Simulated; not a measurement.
# In4, HSE06: a self-consistent calculation at fixed positions

Program: an electronic-structure code (development build), plane waves with its own PAW datasets. The cell is strained, with displaced atoms. It was generated, and needn't be a real material.

## Input

Lengths are in Å, energies in eV and positions fractional. Keys for the starting density, mixing and convergence are left out.

```yaml
crystal:
  lattice:
    - [-2.255423, 6.940612, 2.337847]
    - [2.36469, 2.237548, 7.326988]
    - [2.251402, 2.349522, -2.441922]
  atoms:
    - { symbol: In, position: [0.985335, 0.002106, 0.943548] }
    - { symbol: In, position: [0.571136, 0.525595, 0.875872] }
    - { symbol: In, position: [0.572275, 0.974889, 0.401762] }
    - { symbol: In, position: [0.034306, 0.469283, 0.435865] }
kpoints:
  mp_grid: { grid: [2, 2, 3], shift: [0, 0, 0] }
magnetization:
  spin_polarized: false
scf:
  occupations: { method: cold, width: 0.2962 }
hamiltonian:
  pseudopotentials: { kind: paw }
  xc: hse06
basis:
  ecutwfc: 420
```

## Result

The hybrid ran on the mesh above. Its free energy and density were then corrected to a 3×3×5 mesh, by adding the change that a PBE run showed between the two meshes.

- Free energy: -22404.0361 eV per cell, -5601.0090 eV per atom (its zero depends on the PAW datasets)
- Valence electrons: 52
- k-points at the start of the run: 8
- Spin: not polarised

Electrons near each atom are the smooth valence density's integral over a sphere (radii in Å: In 1.40). The spheres may overlap, only waves up to 11 Å⁻¹ are summed, and the values aren't ionic charges.

| Atom | Electrons |
|---|---|
| In 1 | 11.18 |
| In 2 | 11.19 |
| In 3 | 11.19 |
| In 4 | 11.18 |

Long-wave Fourier components of the smooth valence density, as its integral over the cell times exp(-iG·r), in electrons:

| h k l | d, Å | Re | Im |
|---|---|---|---|
| 0 1 0 | 6.744 | 0.22 | 1.28 |
| 1 1 0 | 6.655 | -1.58 | -2.02 |
| 1 0 0 | 6.510 | 1.93 | 8.46 |
| 1 2 0 | 3.906 | 2.50 | 9.73 |
| 0 1 -1 | 3.904 | 3.87 | 6.23 |
| 1 0 1 | 3.823 | -0.36 | 0.73 |
| 1 -1 0 | 3.818 | 1.96 | 7.13 |
| 2 1 0 | 3.770 | 2.24 | 5.27 |
| 0 0 1 | 3.760 | -0.80 | 0.69 |
| 1 -1 1 | 3.404 | 31.3 | 7.62 |
| 0 2 0 | 3.372 | 31.5 | 2.84 |
| 2 2 0 | 3.328 | 25.7 | -11.3 |
| 1 1 -1 | 3.295 | 21.5 | -19.9 |
| 2 0 0 | 3.255 | 25.1 | -14.4 |

This state isn't known to be the ground state.
